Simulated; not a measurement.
# Au2CrMn2, r2SCAN: a self-consistent calculation at fixed positions

Program: an electronic-structure code (development build), plane waves with its own PAW datasets. The cell is a known structure type with other elements put in, at an estimated volume. It was generated, and needn't be a real material.

## Input

Lengths are in Å, energies in eV and positions fractional. Keys for the starting density, mixing and convergence are left out.

```yaml
crystal:
  lattice:
    - [1.951418, 3.379954, 0.0]
    - [-1.951418, 3.379954, 0.0]
    - [0.0, 0.0, 6.577556]
  atoms:
    - { symbol: Au, position: [0.3333, 0.3334, 0.26] }
    - { symbol: Au, position: [0.6667, 0.6666, 0.74] }
    - { symbol: Cr, position: [0.0, 0.0, 0.0] }
    - { symbol: Mn, position: [0.3333, 0.3334, 0.62] }
    - { symbol: Mn, position: [0.6667, 0.6666, 0.38] }
kpoints:
  mp_grid: { grid: [5, 5, 3], shift: [0.0, 0.0, 0.0] }
magnetization:
  spin_polarized: false
scf:
  occupations: { method: cold, width: 0.0368 }
  lower_state_search: "off"
hamiltonian:
  pseudopotentials: { kind: paw }
  xc: r2scan
basis:
  ecutwfc: 500
```

## Result

- Free energy: -37508.7471 eV per cell, -7501.7494 eV per atom (its zero depends on the PAW datasets)
- Energy extrapolated to zero smearing: -37508.7476 eV per cell
- Valence electrons: 82
- k-points at the start of the run: 24
- Spin: not polarised

Electrons near each atom are the smooth valence density's integral over a sphere (radii in Å: Au 1.40, Cr 1.40, Mn 1.40). The spheres may overlap, only waves up to 11 Å⁻¹ are summed, and the values aren't ionic charges.

| Atom | Electrons |
|---|---|
| Au 1 | 18.24 |
| Au 2 | 18.24 |
| Cr 3 | 12.82 |
| Mn 4 | 14.88 |
| Mn 5 | 14.88 |

Long-wave Fourier components of the smooth valence density, as its integral over the cell times exp(-iG·r), in electrons:

| h k l | d, Å | Re | Im |
|---|---|---|---|
| 0 0 1 | 6.578 | -9.50 | 0.00 |
| 0 1 0 | 3.380 | -14.0 | 0.00 |
| 1 1 0 | 3.380 | -14.0 | 0.00 |
| 1 0 0 | 3.380 | -14.0 | 0.00 |
| 0 0 2 | 3.289 | -13.7 | 0.00 |
| 0 1 1 | 3.006 | 9.69 | 0.00 |
| 0 1 -1 | 3.006 | 25.5 | 0.00 |
| 1 0 1 | 3.006 | 9.70 | 0.00 |
| 1 0 -1 | 3.006 | 25.5 | 0.00 |
| 1 1 1 | 3.006 | 25.5 | 0.00 |
| 1 1 -1 | 3.006 | 9.70 | 0.00 |
| 0 1 2 | 2.357 | 2.97 | 0.00 |
| 0 1 -2 | 2.357 | 29.1 | 0.00 |
| 1 0 2 | 2.357 | 3.01 | 0.00 |

This state isn't known to be the ground state.
